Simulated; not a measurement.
# Fe2S4Cs4, a composed functional: a self-consistent calculation at fixed positions

Program: an electronic-structure code (development build), plane waves with its own PAW datasets. The cell is a known structure type with other elements put in, at an estimated volume. It was generated, and needn't be a real material.

## Input

Lengths are in Å, energies in eV and positions fractional. Keys for the starting density, mixing and convergence are left out.

```yaml
crystal:
  lattice:
    - [0.0, 0.0, 6.346961]
    - [7.50968, 0.0, 0.0]
    - [3.75484, 6.818481, -3.173481]
  atoms:
    - { symbol: Fe, position: [0.25, 0.0, 0.0] }
    - { symbol: Fe, position: [0.75, 0.0, 0.0] }
    - { symbol: S, position: [0.9047, 0.2732, 0.8094] }
    - { symbol: S, position: [0.0953, 0.7268, 0.1906] }
    - { symbol: S, position: [0.5953, 0.0826, 0.1906] }
    - { symbol: S, position: [0.4047, 0.9174, 0.8094] }
    - { symbol: Cs, position: [0.1504, 0.1924, 0.3008] }
    - { symbol: Cs, position: [0.8496, 0.8076, 0.6992] }
    - { symbol: Cs, position: [0.3496, 0.4932, 0.6992] }
    - { symbol: Cs, position: [0.6504, 0.5068, 0.3008] }
kpoints:
  mp_grid: { grid: [3, 3, 3], shift: [0.0, 0.0, 0.5] }
magnetization:
  spin_polarized: false
scf:
  occupations: { method: fermi_dirac }
  lower_state_search: "off"
hamiltonian:
  pseudopotentials: { kind: paw }
  xc:
    exchange: { pbe: { weight: 1.0, kappa: 0.858, mu: 0.1903 } }
    correlation: { pbe: { weight: 1.0, beta: 0.0487 } }
basis:
  ecutwfc: 420
```

## Result

- Free energy: -35158.8758 eV per cell, -3515.8876 eV per atom (its zero depends on the PAW datasets)
- Energy extrapolated to zero smearing: -35158.6360 eV per cell
- Valence electrons: 92
- k-points at the start of the run: 8
- Spin: not polarised

Electrons near each atom are the smooth valence density's integral over a sphere (radii in Å: Fe 1.40, S 1.32, Cs 1.40). The spheres may overlap, only waves up to 11 Å⁻¹ are summed, and the values aren't ionic charges.

| Atom | Electrons |
|---|---|
| Fe 1 | 15.36 |
| Fe 2 | 15.36 |
| S 3 | 5.25 |
| S 4 | 5.25 |
| S 5 | 5.25 |
| S 6 | 5.25 |
| Cs 7 | 6.70 |
| Cs 8 | 6.70 |
| Cs 9 | 6.70 |
| Cs 10 | 6.70 |

Long-wave Fourier components of the smooth valence density, as its integral over the cell times exp(-iG·r), in electrons:

| h k l | d, Å | Re | Im |
|---|---|---|---|
| 0 0 1 | 6.819 | 28.6 | 0.00 |
| 0 1 0 | 6.578 | 28.2 | 0.00 |
| 0 1 1 | 6.578 | 28.2 | 0.00 |
| 1 1 1 | 3.951 | -1.64 | 0.00 |
| 1 1 -1 | 3.951 | 1.64 | 0.00 |
| 1 -1 0 | 3.951 | 1.64 | 0.00 |
| 1 -1 -2 | 3.951 | -1.64 | 0.00 |
| 0 1 2 | 3.889 | 33.5 | 0.00 |
| 0 1 -1 | 3.889 | 33.5 | 0.00 |
| 0 2 1 | 3.755 | 9.41 | 0.00 |
| 0 0 2 | 3.409 | 2.54 | 0.00 |
| 0 2 0 | 3.289 | 22.6 | 0.00 |
| 0 2 2 | 3.289 | 22.6 | 0.00 |
| 2 0 -1 | 3.174 | 1.48 | 0.00 |

This state isn't known to be the ground state.
